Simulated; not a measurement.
# CsPbCl3B, PBE: a self-consistent calculation at fixed positions

Program: an electronic-structure code (development build), plane waves with its own PAW datasets. The cell is a crystal's, with a point defect. It was generated, and needn't be a real material.

## Input

Lengths are in Å, energies in eV and positions fractional. Keys for the starting density, mixing and convergence are left out.

```yaml
crystal:
  lattice:
    - [5.738379, -0.001382, 0.004682]
    - [-0.001382, 5.745415, 0.002585]
    - [0.004682, 0.002585, 5.749748]
  atoms:
    - { symbol: Cs, position: [0.986491, 0.990838, 0.995835] }
    - { symbol: Pb, position: [0.516683, 0.496622, 0.507246] }
    - { symbol: Cl, position: [0.496808, 0.49698, 0.008197] }
    - { symbol: Cl, position: [0.994149, 0.504422, 0.497653] }
    - { symbol: Cl, position: [0.501093, 0.00355, 0.503989] }
    - { symbol: B, position: [0.763315, 0.19934, 0.494397] }
kpoints:
  mp_grid: { grid: [3, 3, 3], shift: [0.0, 0.5, 0.0] }
magnetization:
  spin_polarized: false
scf:
  occupations: { method: fermi_dirac }
  lower_state_search: "off"
hamiltonian:
  pseudopotentials: { kind: paw }
  xc: pbe
basis:
  ecutwfc: 420
```

## Result

- Free energy: -20972.5199 eV per cell, -3495.4200 eV per atom (its zero depends on the PAW datasets)
- Energy extrapolated to zero smearing: -20972.4560 eV per cell
- Valence electrons: 47
- k-points at the start of the run: 14
- Spin: not polarised

Electrons near each atom are the smooth valence density's integral over a sphere (radii in Å: Cs 1.40, Pb 1.40, Cl 1.28, B 1.15). The spheres may overlap, only waves up to 11 Å⁻¹ are summed, and the values aren't ionic charges.

| Atom | Electrons |
|---|---|
| Cs 1 | 6.67 |
| Pb 2 | 12.04 |
| Cl 3 | 6.18 |
| Cl 4 | 6.23 |
| Cl 5 | 6.32 |
| B 6 | 2.69 |

Long-wave Fourier components of the smooth valence density, as its integral over the cell times exp(-iG·r), in electrons:

| h k l | d, Å | Re | Im |
|---|---|---|---|
| 0 0 1 | 5.750 | -13.2 | 0.34 |
| 0 1 0 | 5.745 | -10.2 | -2.20 |
| 1 0 0 | 5.738 | -10.5 | 4.23 |
| 0 1 1 | 4.066 | 8.69 | 2.24 |
| 1 0 1 | 4.065 | 9.03 | -3.05 |
| 0 1 -1 | 4.062 | 8.84 | 2.03 |
| 1 -1 0 | 4.061 | 7.71 | -0.63 |
| 1 1 0 | 4.059 | 11.5 | 0.60 |
| 1 0 -1 | 4.058 | 8.97 | -2.52 |
| 1 1 1 | 3.319 | 5.80 | 1.09 |
| 1 -1 1 | 3.318 | 8.89 | 1.08 |
| 1 -1 -1 | 3.316 | 8.74 | 0.55 |
| 1 1 -1 | 3.313 | 5.71 | 0.77 |
| 0 0 2 | 2.875 | 21.0 | -0.83 |

This state isn't known to be the ground state.
